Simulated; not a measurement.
# Ni8Ho4Si8, BLYP: a self-consistent calculation at fixed positions

Program: an electronic-structure code (development build), plane waves with its own PAW datasets. The cell is a slab in vacuum. It was generated, and needn't be a real material.

## Input

Lengths are in Å, energies in eV and positions fractional. Keys for the starting density, mixing and convergence are left out.

```yaml
crystal:
  lattice:
    - [4.032808, 0.0, 0.0]
    - [-2.075409, -7.795384, 0.0]
    - [0.0, 0.0, 25.01219275]
  atoms:
    - { symbol: Ni, position: [0.311408, 0.630851, 0.34422303] }
    - { symbol: Ni, position: [0.507699, 0.99853, 0.42613985] }
    - { symbol: Ni, position: [0.672409, 0.347737, 0.52050174] }
    - { symbol: Ni, position: [0.978957, 0.726282, 0.61546369] }
    - { symbol: Ni, position: [0.919816, 0.791181, 0.383552] }
    - { symbol: Ni, position: [0.081079, 0.148612, 0.4785568] }
    - { symbol: Ni, position: [0.341185, 0.542034, 0.57000566] }
    - { symbol: Ni, position: [0.485747, 0.939263, 0.66016574] }
    - { symbol: Ho, position: [0.073723, 0.185618, 0.35680481] }
    - { symbol: Ho, position: [0.261646, 0.583502, 0.4563048] }
    - { symbol: Ho, position: [0.467503, 0.96116, 0.55044352] }
    - { symbol: Ho, position: [0.760393, 0.336616, 0.63732699] }
    - { symbol: Si, position: [0.6933, 0.474897, 0.39079617] }
    - { symbol: Si, position: [0.960767, 0.849262, 0.47120548] }
    - { symbol: Si, position: [0.150628, 0.253725, 0.56344726] }
    - { symbol: Si, position: [0.366496, 0.604872, 0.64624124] }
    - { symbol: Si, position: [0.445825, 0.899715, 0.33983426] }
    - { symbol: Si, position: [0.605955, 0.263194, 0.43595122] }
    - { symbol: Si, position: [0.871779, 0.661609, 0.53859702] }
    - { symbol: Si, position: [0.053646, 0.020448, 0.62441267] }
kpoints:
  mp_grid: { grid: [5, 3, 1], shift: [0.5, 0.5, 0.0] }
magnetization:
  spin_polarized: false
scf:
  occupations: { method: fermi_dirac, width: 0.054 }
  lower_state_search: "off"
hamiltonian:
  pseudopotentials: { kind: paw }
  xc: blyp
efield:
  axis: 3
  dipole_correction: true
basis:
  ecutwfc: 420
```

## Result

- Free energy: -97261.9857 eV per cell, -4863.0993 eV per atom (its zero depends on the PAW datasets)
- Energy extrapolated to zero smearing: -97261.5551 eV per cell
- Valence electrons: 260
- k-points at the start of the run: 8
- Spin: not polarised

Electrons near each atom are the smooth valence density's integral over a sphere (radii in Å: Ni 1.38, Ho 1.40, Si 1.40). The spheres may overlap, only waves up to 11 Å⁻¹ are summed, and the values aren't ionic charges.

| Atom | Electrons |
|---|---|
| Ni 1 | 17.67 |
| Ni 2 | 17.99 |
| Ni 3 | 17.95 |
| Ni 4 | 18.25 |
| Ni 5 | 17.86 |
| Ni 6 | 17.93 |
| Ni 7 | 18.35 |
| Ni 8 | 17.66 |
| Ho 9 | 18.98 |
| Ho 10 | 19.16 |
| Ho 11 | 19.17 |
| Ho 12 | 19.06 |
| Si 13 | 3.80 |
| Si 14 | 3.82 |
| Si 15 | 3.89 |
| Si 16 | 3.91 |
| Si 17 | 3.61 |
| Si 18 | 4.32 |
| Si 19 | 4.20 |
| Si 20 | 3.76 |

Long-wave Fourier components of the smooth valence density, as the integral over the cell of the density times exp(-iG·r), in electrons:

| h k l | d, Å | Re | Im |
|---|---|---|---|
| 0 0 1 | 25.012 | -206 | 0.36 |
| 0 0 2 | 12.506 | 82.0 | -1.27 |
| 0 0 3 | 8.337 | 26.9 | 2.46 |
| 0 1 0 | 7.795 | 6.57 | 11.6 |
| 0 1 1 | 7.442 | -0.84 | -7.57 |
| 0 1 -1 | 7.442 | -6.14 | -2.34 |
| 0 1 2 | 6.615 | -5.33 | 0.19 |
| 0 1 -2 | 6.615 | 0.17 | -20.8 |
| 0 0 4 | 6.253 | -61.2 | -3.07 |
| 0 1 3 | 5.694 | 5.81 | 3.59 |
| 0 1 -3 | 5.694 | 5.55 | 45.3 |
| 0 0 5 | 5.002 | 26.5 | 2.41 |
| 0 1 4 | 4.878 | -0.67 | -7.12 |
| 0 1 -4 | 4.878 | -6.50 | -54.8 |

This state isn't known to be the ground state. Spin polarisation was switched off, and a magnetic state may lie much lower.
